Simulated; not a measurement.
# W3Te6, PBE: a self-consistent calculation at fixed positions

Program: an electronic-structure code (development build), plane waves with its own PAW datasets. The system is an isolated atom, molecule or cluster in a periodic box.

## Input

Lengths are in Å, energies in eV and positions fractional. Keys for the starting density, mixing and convergence are left out.

```yaml
crystal:
  lattice:
    - [14.982325, 0.0, 0.0]
    - [0.0, 14.982325, 0.0]
    - [0.0, 0.0, 14.982325]
  atoms:
    - { symbol: W, position: [0.355629379, 0.388131732, 0.486583296], spin: 1 }
    - { symbol: Te, position: [0.396918331, 0.5, 0.360340211] }
    - { symbol: W, position: [0.5, 0.5, 0.5], spin: 1 }
    - { symbol: Te, position: [0.459675931, 0.388131732, 0.626062995] }
    - { symbol: W, position: [0.355629379, 0.611868268, 0.486583296], spin: 1 }
    - { symbol: Te, position: [0.459675931, 0.611868268, 0.626062995] }
    - { symbol: Te, position: [0.599624171, 0.388131732, 0.400320189] }
    - { symbol: Te, position: [0.658240814, 0.5, 0.586893422] }
    - { symbol: Te, position: [0.599624171, 0.611868268, 0.400320189] }
kpoints:
  mp_grid: { grid: [1, 1, 1], shift: [0.0, 0.0, 0.0] }
magnetization:
  spin_polarized: true
scf:
  occupations: { method: cold, width: 0.1297 }
hamiltonian:
  pseudopotentials: { kind: paw }
  xc: pbe
total_charge: 1
basis:
  ecutwfc: 420
```

## Result

- Free energy: -73017.8928 eV per cell, -8113.0992 eV per atom (its zero depends on the PAW datasets)
- Energy extrapolated to zero smearing: -73017.8960 eV per cell
- Valence electrons: 137
- k-points at the start of the run: 1
- Spin: collinear
- Total spin moment of the cell: about 5.0 μB

Electrons near each atom are the smooth valence density's integral over a sphere (radii in Å: W 1.40, Te 1.40). The spheres may overlap, only waves up to 11 Å⁻¹ are summed, and the values aren't ionic charges. The spin moments are the program's own, from other spheres that don't overlap.

| Atom | Electrons | Spin moment, μB |
|---|---|---|
| W 1 | 12.25 | 1.15 |
| Te 2 | 14.32 | -0.03 |
| W 3 | 12.76 | -0.15 |
| Te 4 | 14.18 | -0.05 |
| W 5 | 12.25 | 1.15 |
| Te 6 | 14.18 | -0.05 |
| Te 7 | 13.97 | 0.29 |
| Te 8 | 13.96 | 0.22 |
| Te 9 | 13.97 | 0.29 |

Long-wave Fourier components of the smooth valence density, as its integral over the cell times exp(-iG·r), in electrons:

| h k l | d, Å | Re | Im |
|---|---|---|---|
| 0 0 1 | 14.982 | -110 | -2.19 |
| 0 1 0 | 14.982 | -113 | 0.00 |
| 1 0 0 | 14.982 | -106 | -6.89 |
| 0 1 1 | 10.594 | 90.7 | 2.55 |
| 0 1 -1 | 10.594 | 90.7 | -2.55 |
| 1 0 1 | 10.594 | 85.1 | 6.11 |
| 1 0 -1 | 10.594 | 84.0 | 6.37 |
| 1 1 0 | 10.594 | 87.0 | 4.38 |
| 1 -1 0 | 10.594 | 87.0 | 4.38 |
| 1 1 1 | 8.650 | -66.6 | -4.64 |
| 1 1 -1 | 8.650 | -72.1 | -2.51 |
| 1 -1 1 | 8.650 | -66.6 | -4.64 |
| 1 -1 -1 | 8.650 | -72.1 | -2.51 |
| 0 0 2 | 7.491 | 49.5 | 3.95 |

A later search on this cell and these settings reached a state 18 meV per atom lower, so the state above isn't the ground state.
